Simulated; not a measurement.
# ScPb, a composed functional: a self-consistent calculation at fixed positions

Program: an electronic-structure code (development build), plane waves with its own PAW datasets. The cell is a known structure type with other elements put in, then strained and with its atoms displaced. It was generated, and needn't be a real material.

## Input

Lengths are in Å, energies in eV and positions fractional. Keys for the starting density, mixing and convergence are left out.

```yaml
crystal:
  lattice:
    - [3.695298, -0.005923, -0.026714]
    - [-0.005923, 3.725422, 0.075154]
    - [-0.026714, 0.075154, 3.659962]
  atoms:
    - { symbol: Sc, position: [0.505015, 0.507513, 0.538722] }
    - { symbol: Pb, position: [0.003414, 0.03839, 0.952061] }
kpoints:
  mp_grid: { grid: [5, 5, 5], shift: [0.0, 0.0, 0.0] }
magnetization:
  spin_polarized: false
scf:
  occupations: { method: fermi_dirac, width: 0.0149 }
  lower_state_search: "off"
hamiltonian:
  pseudopotentials: { kind: paw }
  xc: { exchange: { slater: 0.85, pbe: 0.15 }, correlation: pbe }
basis:
  ecutwfc: 420
```

## Result

- Free energy: -13643.4745 eV per cell, -6821.7372 eV per atom (its zero depends on the PAW datasets)
- Energy extrapolated to zero smearing: -13643.4735 eV per cell
- Valence electrons: 25
- k-points at the start of the run: 63
- Spin: not polarised

Electrons near each atom are the smooth valence density's integral over a sphere (radii in Å: Sc 1.40, Pb 1.40). The spheres may overlap, only waves up to 11 Å⁻¹ are summed, and the values aren't ionic charges.

| Atom | Electrons |
|---|---|
| Sc 1 | 9.43 |
| Pb 2 | 12.15 |

Long-wave Fourier components of the smooth valence density, as its integral over the cell times exp(-iG·r), in electrons:

| h k l | d, Å | Re | Im |
|---|---|---|---|
| 0 1 0 | 3.723 | 1.49 | -1.84 |
| 1 0 0 | 3.695 | 1.73 | 0.04 |
| 0 0 1 | 3.657 | 1.53 | 4.46 |
| 0 1 1 | 2.664 | 11.9 | -1.23 |
| 1 -1 0 | 2.626 | 11.7 | 1.47 |
| 1 1 0 | 2.619 | 11.6 | -2.08 |
| 1 0 -1 | 2.618 | 11.4 | -0.85 |
| 1 0 1 | 2.581 | 11.2 | 0.24 |
| 0 1 -1 | 2.558 | 10.5 | -2.11 |
| 1 -1 -1 | 2.174 | 0.45 | -1.56 |
| 1 1 1 | 2.148 | 0.49 | 1.60 |
| 1 1 -1 | 2.111 | -0.46 | -3.17 |
| 1 -1 1 | 2.095 | -0.32 | 3.23 |
| 0 2 0 | 1.861 | 6.94 | -2.06 |

This state isn't known to be the ground state.
